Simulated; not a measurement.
# O8C2Bi2Sb, r2SCAN: a self-consistent calculation at fixed positions

Program: an electronic-structure code (development build), plane waves with its own PAW datasets. The cell is a crystal's, with a point defect. It was generated, and needn't be a real material.

## Input

Lengths are in Å, energies in eV and positions fractional. Keys for the starting density, mixing and convergence are left out.

```yaml
crystal:
  lattice:
    - [3.964727, 0.035453, 0.004191]
    - [1.913499, -7.646326, 0.030035]
    - [-0.006042, 0.020734, -5.67715]
  atoms:
    - { symbol: O, position: [0.256473, 0.618298, 0.515059] }
    - { symbol: O, position: [0.837408, 0.370063, 0.024795] }
    - { symbol: O, position: [0.80987, 0.377387, 0.485622] }
    - { symbol: O, position: [0.225285, 0.632588, 0.998442] }
    - { symbol: C, position: [0.102982, 0.82755, 0.748368] }
    - { symbol: C, position: [0.938356, 0.170932, 0.282368] }
    - { symbol: Bi, position: [0.344808, 0.359979, 0.739323] }
    - { symbol: Bi, position: [0.684705, 0.612913, 0.262107] }
    - { symbol: O, position: [0.613204, 0.817643, 0.763054] }
    - { symbol: O, position: [0.428529, 0.163736, 0.247717] }
    - { symbol: O, position: [0.982763, 0.983477, 7.7e-05] }
    - { symbol: O, position: [0.994351, 0.998268, 0.489818] }
    - { symbol: Sb, position: [0.450748, 0.949832, 0.058184] }
kpoints:
  mp_grid: { grid: [5, 3, 3], shift: [0.5, 0.5, 0.5] }
magnetization:
  spin_polarized: false
scf:
  occupations: { method: fermi_dirac }
  lower_state_search: "off"
hamiltonian:
  pseudopotentials: { kind: paw }
  xc: r2scan
basis:
  ecutwfc: 500
```

## Result

- Free energy: -36348.2140 eV per cell, -2796.0165 eV per atom (its zero depends on the PAW datasets)
- Energy extrapolated to zero smearing: -36348.1398 eV per cell
- Valence electrons: 101
- k-points at the start of the run: 23
- Spin: not polarised

Electrons near each atom are the smooth valence density's integral over a sphere (radii in Å: O 0.95, C 1.06, Bi 1.40, Sb 1.40). The spheres may overlap, only waves up to 11 Å⁻¹ are summed, and the values aren't ionic charges.

| Atom | Electrons |
|---|---|
| O 1 | 5.56 |
| O 2 | 5.52 |
| O 3 | 5.59 |
| O 4 | 5.52 |
| C 5 | 3.03 |
| C 6 | 3.07 |
| Bi 7 | 12.43 |
| Bi 8 | 12.67 |
| O 9 | 5.56 |
| O 10 | 5.57 |
| O 11 | 5.78 |
| O 12 | 5.43 |
| Sb 13 | 13.66 |

Long-wave Fourier components of the smooth valence density, as its integral over the cell times exp(-iG·r), in electrons:

| h k l | d, Å | Re | Im |
|---|---|---|---|
| 0 1 0 | 7.663 | -1.71 | 3.58 |
| 0 0 1 | 5.677 | 9.57 | -5.56 |
| 0 1 -1 | 4.578 | 10.5 | 7.74 |
| 0 1 1 | 4.546 | 12.1 | 1.83 |
| 1 0 0 | 3.855 | -7.92 | -2.02 |
| 0 2 0 | 3.832 | 9.09 | 6.52 |
| 1 1 0 | 3.821 | 1.56 | -6.64 |
| 1 0 -1 | 3.189 | -18.7 | -3.99 |
| 1 0 1 | 3.189 | 5.35 | -1.22 |
| 0 2 -1 | 3.187 | 29.0 | 13.1 |
| 1 1 -1 | 3.176 | 8.58 | -6.44 |
| 0 2 1 | 3.165 | -18.3 | -0.07 |
| 1 1 1 | 3.164 | -25.0 | -1.30 |
| 1 -1 0 | 3.159 | 0.87 | 0.60 |

This state isn't known to be the ground state.
